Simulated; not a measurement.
# Se2Fe2I2, r2SCAN with spin-orbit coupling: a self-consistent calculation at fixed positions

Program: an electronic-structure code (development build), plane waves with its own PAW datasets. The cell is a known structure type with other elements put in, at an estimated volume. It was generated, and needn't be a real material.

## Input

Lengths are in Å, energies in eV and positions fractional. Keys for the starting density, mixing and convergence are left out.

```yaml
crystal:
  lattice:
    - [4.225189, 0.0, 0.0]
    - [0.0, 3.76847, 0.0]
    - [0.0, 0.0, 9.600753]
  atoms:
    - { symbol: Se, position: [0.0, 0.0, 0.97] }
    - { symbol: Se, position: [0.5, 0.5, 0.03] }
    - { symbol: Fe, position: [0.0, 0.5, 0.08], spin: 4, spin_axis: [0.0, 0.0, 1.0] }
    - { symbol: Fe, position: [0.5, 0.0, 0.92], spin: -4, spin_axis: [0.0, 0.0, 1.0] }
    - { symbol: I, position: [0.0, 0.0, 0.315] }
    - { symbol: I, position: [0.5, 0.5, 0.685] }
kpoints:
  mp_grid: { grid: [4, 5, 2], shift: [0.5, 0.5, 0.5] }
magnetization:
  noncollinear: true
  spin_orbit: true
scf:
  occupations: { method: fermi_dirac }
hamiltonian:
  pseudopotentials: { kind: paw_fr }
  xc: r2scan
basis:
  ecutwfc: 500
```

## Result

- Free energy: -34948.4210 eV per cell, -5824.7368 eV per atom (its zero depends on the PAW datasets)
- Energy extrapolated to zero smearing: -34948.3598 eV per cell
- Valence electrons: 98
- k-points at the start of the run: 10
- Spin: spinor wavefunctions
- Total spin moment of the cell: about (0.0, 0.0, 0.0) μB

Electrons near each atom are the smooth valence density's integral over a sphere (radii in Å: Se 1.40, Fe 1.40, I 1.40). The spheres may overlap, only waves up to 11 Å⁻¹ are summed, and the values aren't ionic charges. The spin moments are the program's own, under a smooth weight round each atom that overlaps its neighbours', so an atom can show some of a neighbour's spin and they needn't add up to the total.

| Atom | Electrons | Spin moment (x, y, z), μB |
|---|---|---|
| Se 1 | 15.91 | 0.00, 0.00, -0.03 |
| Se 2 | 15.91 | 0.00, 0.00, 0.03 |
| Fe 3 | 16.63 | 0.00, 0.00, 1.50 |
| Fe 4 | 16.63 | 0.00, 0.00, -1.50 |
| I 5 | 15.02 | 0.00, 0.00, 0.06 |
| I 6 | 15.02 | 0.00, 0.00, -0.06 |

Long-wave Fourier components of the smooth valence density, as its integral over the cell times exp(-iG·r), in electrons:

| h k l | d, Å | Re | Im |
|---|---|---|---|
| 0 0 1 | 9.601 | 44.2 | 0.00 |
| 0 0 2 | 4.800 | 21.2 | 0.00 |
| 1 0 1 | 3.867 | 0.00 | -29.9 |
| 1 0 -1 | 3.867 | 0.00 | 29.9 |
| 0 1 1 | 3.508 | 0.00 | -4.62 |
| 0 1 -1 | 3.508 | 0.00 | 4.62 |
| 0 0 3 | 3.200 | 40.9 | 0.00 |
| 1 0 2 | 3.172 | 0.00 | 3.68 |
| 1 0 -2 | 3.172 | 0.00 | -3.68 |
| 0 1 2 | 2.964 | 0.00 | 41.7 |
| 0 1 -2 | 2.964 | 0.00 | -41.7 |
| 1 1 0 | 2.812 | 17.8 | 0.00 |
| 1 -1 0 | 2.812 | 17.8 | 0.00 |
| 1 1 1 | 2.699 | -6.19 | 0.00 |

This state isn't known to be the ground state.
